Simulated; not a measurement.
# Ca2Co6O8, PBE: a self-consistent calculation at fixed positions

Program: an electronic-structure code (development build), plane waves with its own PAW datasets. The cell is a known structure type with other elements put in, at an estimated volume. It was generated, and needn't be a real material.

## Input

Lengths are in Å, energies in eV and positions fractional. Keys for the starting density, mixing and convergence are left out.

```yaml
crystal:
  lattice:
    - [5.48786823, 0.0, 0.0]
    - [0.0, 5.48786823, 0.0]
    - [0.0, 0.0, 5.48786823]
  atoms:
    - { symbol: Ca, position: [0.0, 0.0, 0.0] }
    - { symbol: Ca, position: [0.5, 0.5, 0.5] }
    - { symbol: Co, position: [0.25, 0.0, 0.5] }
    - { symbol: Co, position: [0.5, 0.75, 0.0] }
    - { symbol: Co, position: [0.75, 0.0, 0.5] }
    - { symbol: Co, position: [0.5, 0.25, 0.0] }
    - { symbol: Co, position: [0.0, 0.5, 0.75] }
    - { symbol: Co, position: [0.0, 0.5, 0.25] }
    - { symbol: O, position: [0.25, 0.25, 0.25] }
    - { symbol: O, position: [0.25, 0.75, 0.75] }
    - { symbol: O, position: [0.75, 0.75, 0.25] }
    - { symbol: O, position: [0.75, 0.25, 0.75] }
    - { symbol: O, position: [0.75, 0.75, 0.75] }
    - { symbol: O, position: [0.75, 0.25, 0.25] }
    - { symbol: O, position: [0.25, 0.25, 0.75] }
    - { symbol: O, position: [0.25, 0.75, 0.25] }
kpoints:
  mp_grid: { grid: [4, 4, 4], shift: [0.5, 0.5, 0.5] }
magnetization:
  spin_polarized: true
scf:
  occupations: { method: fermi_dirac }
hamiltonian:
  pseudopotentials: { kind: paw }
  xc: pbe
basis:
  ecutwfc: 420
```

## Result

- Free energy: -38931.9926 eV per cell, -2433.2495 eV per atom (its zero depends on the PAW datasets)
- Energy extrapolated to zero smearing: -38931.6887 eV per cell
- Valence electrons: 170
- k-points at the start of the run: 4
- Spin: collinear
- Total spin moment of the cell: about 6.2 μB

Electrons near each atom are the smooth valence density's integral over a sphere (radii in Å: Ca 1.40, Co 1.39, O 0.95). The spheres may overlap, only waves up to 11 Å⁻¹ are summed, and the values aren't ionic charges. The spin moments are the program's own, from other spheres that don't overlap.

| Atom | Electrons | Spin moment, μB |
|---|---|---|
| Ca 1 | 8.77 | 0.00 |
| Ca 2 | 8.77 | 0.00 |
| Co 3 | 17.10 | 0.93 |
| Co 4 | 17.10 | 0.93 |
| Co 5 | 17.10 | 0.93 |
| Co 6 | 17.10 | 0.93 |
| Co 7 | 17.10 | 0.93 |
| Co 8 | 17.10 | 0.93 |
| O 9 | 5.69 | 0.04 |
| O 10 | 5.69 | 0.04 |
| O 11 | 5.69 | 0.04 |
| O 12 | 5.69 | 0.04 |
| O 13 | 5.69 | 0.04 |
| O 14 | 5.69 | 0.04 |
| O 15 | 5.69 | 0.04 |
| O 16 | 5.69 | 0.04 |

Long-wave Fourier components of the smooth valence density, as its integral over the cell times exp(-iG·r), in electrons:

| h k l | d, Å | Re | Im |
|---|---|---|---|
| 0 1 1 | 3.881 | -14.2 | 0.00 |
| 0 1 -1 | 3.881 | -14.2 | 0.00 |
| 1 0 1 | 3.881 | -14.2 | 0.00 |
| 1 0 -1 | 3.881 | -14.2 | 0.00 |
| 1 1 0 | 3.881 | -14.2 | 0.00 |
| 1 -1 0 | 3.881 | -14.2 | 0.00 |
| 0 0 2 | 2.744 | 1.24 | 0.00 |
| 0 2 0 | 2.744 | 1.24 | 0.00 |
| 2 0 0 | 2.744 | 1.24 | 0.00 |
| 0 1 2 | 2.454 | 44.6 | 0.00 |
| 0 1 -2 | 2.454 | 44.6 | 0.00 |
| 0 2 1 | 2.454 | -44.6 | 0.00 |
| 0 2 -1 | 2.454 | -44.6 | 0.00 |
| 1 0 2 | 2.454 | -44.6 | 0.00 |

This state isn't known to be the ground state.
